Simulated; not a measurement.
# Cl2Ti, r2SCAN: a self-consistent calculation at fixed positions

Program: an electronic-structure code (development build), plane waves with its own PAW datasets. The cell is a known structure type with other elements put in, at an estimated volume. It was generated, and needn't be a real material.

## Input

Lengths are in Å, energies in eV and positions fractional. Keys for the starting density, mixing and convergence are left out.

```yaml
crystal:
  lattice:
    - [3.426501, 0.0, 0.0]
    - [-1.713251, 2.967441, 0.0]
    - [0.0, 0.0, 6.129745]
  atoms:
    - { symbol: Cl, position: [0.3333, 0.6667, 0.25] }
    - { symbol: Cl, position: [0.6667, 0.3333, 0.75] }
    - { symbol: Ti, position: [0.0, 0.0, 0.0] }
kpoints:
  mp_grid: { grid: [6, 6, 3], shift: [0.0, 0.0, 0.5] }
magnetization:
  spin_polarized: false
scf:
  occupations: { method: methfessel_paxton, width: 0.012 }
  lower_state_search: "off"
hamiltonian:
  pseudopotentials: { kind: paw }
  xc: r2scan
basis:
  ecutwfc: 500
```

## Result

- Free energy: -4676.3522 eV per cell, -1558.7841 eV per atom (its zero depends on the PAW datasets)
- Energy extrapolated to zero smearing: -4676.3521 eV per cell
- Valence electrons: 26
- k-points at the start of the run: 34
- Spin: not polarised

Electrons near each atom are the smooth valence density's integral over a sphere (radii in Å: Cl 1.28, Ti 1.40). The spheres may overlap, only waves up to 11 Å⁻¹ are summed, and the values aren't ionic charges.

| Atom | Electrons |
|---|---|
| Cl 1 | 6.31 |
| Cl 2 | 6.31 |
| Ti 3 | 10.86 |

Long-wave Fourier components of the smooth valence density, as its integral over the cell times exp(-iG·r), in electrons:

| h k l | d, Å | Re | Im |
|---|---|---|---|
| 0 0 1 | 6.130 | 10.3 | 0.00 |
| 0 0 2 | 3.065 | 0.21 | 0.00 |
| 0 1 0 | 2.967 | 3.78 | 0.00 |
| 1 0 0 | 2.967 | 3.78 | 0.00 |
| 1 -1 0 | 2.967 | 3.78 | 0.00 |
| 0 1 1 | 2.671 | 11.6 | 0.00 |
| 0 1 -1 | 2.671 | 1.56 | 0.00 |
| 1 0 1 | 2.671 | 1.56 | 0.00 |
| 1 0 -1 | 2.671 | 11.6 | 0.00 |
| 1 -1 1 | 2.671 | 11.6 | 0.00 |
| 1 -1 -1 | 2.671 | 1.56 | 0.00 |
| 0 1 2 | 2.132 | 7.04 | 0.00 |
| 0 1 -2 | 2.132 | 6.90 | 0.00 |
| 1 0 2 | 2.132 | 6.90 | 0.00 |

This state isn't known to be the ground state.
